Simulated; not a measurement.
# I4Tm4O4, PBE: a self-consistent calculation at fixed positions

Program: an electronic-structure code (development build), plane waves with its own PAW datasets. The cell is a slab in vacuum. It was generated, and needn't be a real material.

## Input

Lengths are in Å, energies in eV and positions fractional. Keys for the starting density, mixing and convergence are left out.

```yaml
crystal:
  lattice:
    - [8.790113, 0.0, 0.0]
    - [0.00367, 3.836769, 0.0]
    - [0.0, 0.0, 18.421567]
  atoms:
    - { symbol: I, position: [0.678425, 0.006304, 0.052841] }
    - { symbol: I, position: [0.678529, 0.018864, 0.265181] }
    - { symbol: I, position: [0.31743, 0.503641, 0.161428] }
    - { symbol: I, position: [0.318977, 0.523175, 0.366163] }
    - { symbol: Tm, position: [0.122699, 0.004004, 0.056746] }
    - { symbol: Tm, position: [0.123491, 0.003683, 0.258673] }
    - { symbol: Tm, position: [0.876655, 0.507983, 0.156003] }
    - { symbol: Tm, position: [0.868799, 0.49993, 0.366322] }
    - { symbol: O, position: [0.006414, 0.00467, 0.161492] }
    - { symbol: O, position: [0.999666, 0.990311, 0.368144] }
    - { symbol: O, position: [0.004376, 0.51193, 0.053792] }
    - { symbol: O, position: [0.000163, 0.495801, 0.26362] }
kpoints:
  mp_grid: { grid: [2, 5, 1], shift: [0.5, 0.0, 0.0] }
magnetization:
  spin_polarized: false
scf:
  occupations: { method: fermi_dirac }
  lower_state_search: "off"
hamiltonian:
  pseudopotentials: { kind: paw }
  xc: pbe
basis:
  ecutwfc: 420
```

## Result

- Free energy: -83980.6230 eV per cell, -6998.3853 eV per atom (its zero depends on the PAW datasets)
- Energy extrapolated to zero smearing: -83979.7583 eV per cell
- Valence electrons: 184
- k-points at the start of the run: 5
- Spin: not polarised

Electrons near each atom are the smooth valence density's integral over a sphere (radii in Å: I 1.40, Tm 1.40, O 0.95). The spheres may overlap, only waves up to 11 Å⁻¹ are summed, and the values aren't ionic charges.

| Atom | Electrons |
|---|---|
| I 1 | 15.07 |
| I 2 | 15.16 |
| I 3 | 15.18 |
| I 4 | 15.04 |
| Tm 5 | 21.00 |
| Tm 6 | 21.10 |
| Tm 7 | 20.99 |
| Tm 8 | 20.93 |
| O 9 | 5.79 |
| O 10 | 5.61 |
| O 11 | 5.68 |
| O 12 | 5.73 |

Long-wave Fourier components of the smooth valence density, as its integral over the cell times exp(-iG·r), in electrons:

| h k l | d, Å | Re | Im |
|---|---|---|---|
| 0 0 1 | 18.422 | 33.7 | -133 |
| 0 0 2 | 9.211 | -32.1 | -17.8 |
| 1 0 0 | 8.790 | 57.6 | 0.11 |
| 1 0 1 | 7.933 | 11.2 | -43.0 |
| 1 0 -1 | 7.933 | 12.2 | 40.6 |
| 1 0 2 | 6.359 | -13.0 | -6.52 |
| 1 0 -2 | 6.359 | -7.29 | 9.02 |
| 0 0 3 | 6.141 | 22.7 | -25.5 |
| 1 0 3 | 5.034 | 7.42 | -6.42 |
| 1 0 -3 | 5.034 | 3.22 | 11.8 |
| 0 0 4 | 4.605 | -18.9 | -28.0 |
| 2 0 0 | 4.395 | -11.8 | -1.48 |
| 2 0 1 | 4.275 | 5.56 | -20.2 |
| 2 0 -1 | 4.275 | -6.21 | -37.5 |

This state isn't known to be the ground state.
